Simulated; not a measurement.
# Cs2Cl4Zn2, a composed functional: a self-consistent calculation at fixed positions

Program: an electronic-structure code (development build), plane waves with its own PAW datasets. The cell is a known structure type with other elements put in, then strained and with its atoms displaced. It was generated, and needn't be a real material.

## Input

Lengths are in Å, energies in eV and positions fractional. Keys for the starting density, mixing and convergence are left out.

```yaml
crystal:
  lattice:
    - [4.299159, -0.043911, 0.001281]
    - [2.24596, -9.482765, 0.033526]
    - [-0.001665, 0.019475, -5.588003]
  atoms:
    - { symbol: Cs, position: [0.586728, 0.819788, 0.768199] }
    - { symbol: Cs, position: [0.401431, 0.157253, 0.242763] }
    - { symbol: Cl, position: [0.228074, 0.545448, 0.7701] }
    - { symbol: Cl, position: [0.802471, 0.443213, 0.262909] }
    - { symbol: Zn, position: [0.801335, 0.405134, 0.741938] }
    - { symbol: Zn, position: [0.198707, 0.596135, 0.238765] }
    - { symbol: Cl, position: [0.905971, 0.145962, 0.765976] }
    - { symbol: Cl, position: [0.05866, 0.879051, 0.271959] }
kpoints:
  mp_grid: { grid: [4, 2, 3], shift: [0.0, 0.0, 0.0] }
magnetization:
  spin_polarized: false
scf:
  occupations: { method: cold, width: 0.0233 }
  lower_state_search: "off"
hamiltonian:
  pseudopotentials: { kind: paw }
  xc: { exchange: rpw86, correlation: pbe }
basis:
  ecutwfc: 420
```

## Result

- Free energy: -22536.8577 eV per cell, -2817.1072 eV per atom (its zero depends on the PAW datasets)
- Energy extrapolated to zero smearing: -22536.8573 eV per cell
- Valence electrons: 70
- k-points at the start of the run: 14
- Spin: not polarised

Electrons near each atom are the smooth valence density's integral over a sphere (radii in Å: Cs 1.40, Cl 1.28, Zn 1.40). The spheres may overlap, only waves up to 11 Å⁻¹ are summed, and the values aren't ionic charges.

| Atom | Electrons |
|---|---|
| Cs 1 | 6.67 |
| Cs 2 | 6.69 |
| Cl 3 | 6.23 |
| Cl 4 | 6.21 |
| Zn 5 | 11.01 |
| Zn 6 | 10.99 |
| Cl 7 | 6.21 |
| Cl 8 | 6.20 |

Long-wave Fourier components of the smooth valence density, as its integral over the cell times exp(-iG·r), in electrons:

| h k l | d, Å | Re | Im |
|---|---|---|---|
| 0 1 0 | 9.459 | -14.9 | -0.49 |
| 0 0 1 | 5.588 | 1.24 | -0.16 |
| 0 1 -1 | 4.826 | -6.62 | 1.91 |
| 0 1 1 | 4.796 | 6.23 | -1.04 |
| 0 2 0 | 4.730 | 9.07 | -0.15 |
| 1 1 0 | 4.210 | 6.98 | -0.70 |
| 1 0 0 | 4.173 | 9.14 | 0.42 |
| 0 2 -1 | 3.623 | 9.82 | -0.54 |
| 0 2 1 | 3.598 | -10.3 | -4.24 |
| 1 2 0 | 3.586 | -14.6 | 0.04 |
| 1 -1 0 | 3.519 | -16.3 | 0.93 |
| 1 1 -1 | 3.366 | -15.8 | 0.46 |
| 1 1 1 | 3.359 | 14.8 | 2.21 |
| 1 0 1 | 3.345 | -17.4 | -2.57 |

This state isn't known to be the ground state.
